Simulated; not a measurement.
# AgMg2Pr, PBE +U: a self-consistent calculation at fixed positions

Program: an electronic-structure code (development build), plane waves with its own PAW datasets. The cell is strained, with displaced atoms. It was generated, and needn't be a real material.

## Input

Lengths are in Å, energies in eV and positions fractional. Keys for the starting density, mixing and convergence are left out.

```yaml
crystal:
  lattice:
    - [0.118797, 3.623046, 3.529817]
    - [3.705074, 0.050525, 3.598089]
    - [3.78437, 3.770614, -0.028771]
  atoms:
    - { symbol: Ag, position: [0.907694, 0.015438, 0.052232] }
    - { symbol: Mg, position: [0.213595, 0.299216, 0.265918] }
    - { symbol: Mg, position: [0.830459, 0.731097, 0.713797] }
    - { symbol: Pr, position: [0.473448, 0.497923, 0.532195], spin: 2.0 }
kpoints:
  mp_grid: { grid: [5, 4, 4], shift: [0.5, 0.5, 0.5] }
magnetization:
  spin_polarized: true
scf:
  occupations: { method: gaussian, width: 0.0593 }
hamiltonian:
  pseudopotentials: { kind: paw }
  xc: pbe
  hubbard:
    projectors: all-electron-ortho-atomic
    sites: [{ species: Pr, l: f, u_eff: 3.61 }]
basis:
  ecutwfc: 420
```

## Result

- Free energy: -18371.8231 eV per cell, -4592.9558 eV per atom (its zero depends on the PAW datasets)
- Energy extrapolated to zero smearing: -18371.8217 eV per cell
- Valence electrons: 52
- k-points at the start of the run: 40
- Spin: collinear
- Total spin moment of the cell: about 2.1 μB

Electrons near each atom are the smooth valence density's integral over a sphere (radii in Å: Ag 1.40, Mg 1.40, Pr 1.40). The spheres may overlap, only waves up to 11 Å⁻¹ are summed, and the values aren't ionic charges. The spin moments are the program's own, from other spheres that don't overlap.

| Atom | Electrons | Spin moment, μB |
|---|---|---|
| Ag 1 | 17.99 | -0.01 |
| Mg 2 | 8.97 | 0.00 |
| Mg 3 | 9.03 | 0.01 |
| Pr 4 | 10.48 | 1.97 |

Eigenvalues of the Hubbard occupation matrices (spin up; spin down):

- Pr 4 4f: 0.01 0.01 0.01 0.01 0.02 1.00 1.00; 0.00 0.00 0.00 0.00 0.00 0.01 0.01

Long-wave Fourier components of the smooth valence density, as its integral over the cell times exp(-iG·r), in electrons:

| h k l | d, Å | Re | Im |
|---|---|---|---|
| 0 0 1 | 4.303 | 3.88 | -3.50 |
| 1 1 1 | 4.258 | 7.20 | 2.53 |
| 0 1 0 | 4.185 | 3.72 | -1.26 |
| 1 0 0 | 4.080 | 10.6 | 6.18 |
| 0 1 1 | 3.681 | 5.72 | -6.83 |
| 1 0 1 | 3.667 | 5.88 | 4.48 |
| 1 1 0 | 3.577 | 4.62 | 11.3 |
| 1 1 2 | 2.671 | 28.9 | -4.41 |
| 0 1 -1 | 2.596 | 28.2 | 1.43 |
| 1 2 1 | 2.581 | 27.8 | -2.76 |
| 1 0 -1 | 2.550 | 21.7 | 7.90 |
| 1 -1 0 | 2.530 | 23.5 | 6.98 |
| 2 1 1 | 2.526 | 23.8 | 4.18 |
| 1 0 2 | 2.255 | 5.83 | 0.06 |

This state isn't known to be the ground state. An open f shell has many self-consistent states, and a run often ends in a higher one.
